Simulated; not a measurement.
# Ba2Cl2H2, PBE: a self-consistent calculation at fixed positions

Program: an electronic-structure code (development build), plane waves with its own PAW datasets. The cell is a crystal's, with a point defect. It was generated, and needn't be a real material.

## Input

Lengths are in Å, energies in eV and positions fractional. Keys for the starting density, mixing and convergence are left out.

```yaml
crystal:
  lattice:
    - [4.332311, 0.084131, 0.046181]
    - [0.084131, 4.357048, -0.014135]
    - [0.075452, -0.023095, 7.114359]
  atoms:
    - { symbol: Ba, position: [0.020674, 0.525501, 0.183183] }
    - { symbol: Ba, position: [0.484108, 0.911413, 0.811626] }
    - { symbol: Cl, position: [0.947895, 0.982671, 0.013856] }
    - { symbol: H, position: [0.512908, 0.468066, 0.981179] }
    - { symbol: Cl, position: [0.019007, 0.501222, 0.637075] }
    - { symbol: H, position: [0.540681, 0.086874, 0.298436] }
kpoints:
  mp_grid: { grid: [4, 4, 3], shift: [0.5, 0.0, 0.5] }
magnetization:
  spin_polarized: false
scf:
  occupations: { method: fermi_dirac }
  lower_state_search: "off"
hamiltonian:
  pseudopotentials: { kind: paw }
  xc: pbe
basis:
  ecutwfc: 420
```

## Result

- Free energy: -14094.7327 eV per cell, -2349.1221 eV per atom (its zero depends on the PAW datasets)
- Energy extrapolated to zero smearing: -14094.7327 eV per cell
- Valence electrons: 36
- k-points at the start of the run: 24
- Spin: not polarised

Electrons near each atom are the smooth valence density's integral over a sphere (radii in Å: Ba 1.40, Cl 1.28, H 0.66). The spheres may overlap, only waves up to 11 Å⁻¹ are summed, and the values aren't ionic charges.

| Atom | Electrons |
|---|---|
| Ba 1 | 7.59 |
| Ba 2 | 7.53 |
| Cl 3 | 6.65 |
| H 4 | 0.67 |
| Cl 5 | 6.24 |
| H 6 | 0.58 |

Long-wave Fourier components of the smooth valence density, as the integral over the cell of the density times exp(-iG·r), in electrons:

| h k l | d, Å | Re | Im |
|---|---|---|---|
| 0 0 1 | 7.113 | 9.04 | 3.41 |
| 0 1 0 | 4.354 | -0.98 | 3.79 |
| 1 0 0 | 4.329 | 7.93 | 0.03 |
| 1 0 1 | 3.734 | 1.46 | -3.59 |
| 0 1 -1 | 3.726 | 8.03 | -1.65 |
| 0 1 1 | 3.702 | 3.77 | 5.08 |
| 1 0 -1 | 3.663 | 0.19 | 6.18 |
| 0 0 2 | 3.557 | -2.49 | -4.50 |
| 1 1 0 | 3.131 | -6.61 | 1.60 |
| 1 -1 0 | 3.012 | -6.62 | 2.06 |
| 1 1 1 | 2.877 | 6.89 | -0.96 |
| 1 1 -1 | 2.855 | 1.04 | 2.38 |
| 1 -1 1 | 2.794 | 2.25 | -0.92 |
| 1 0 2 | 2.777 | 2.07 | -7.00 |

This state isn't known to be the ground state.
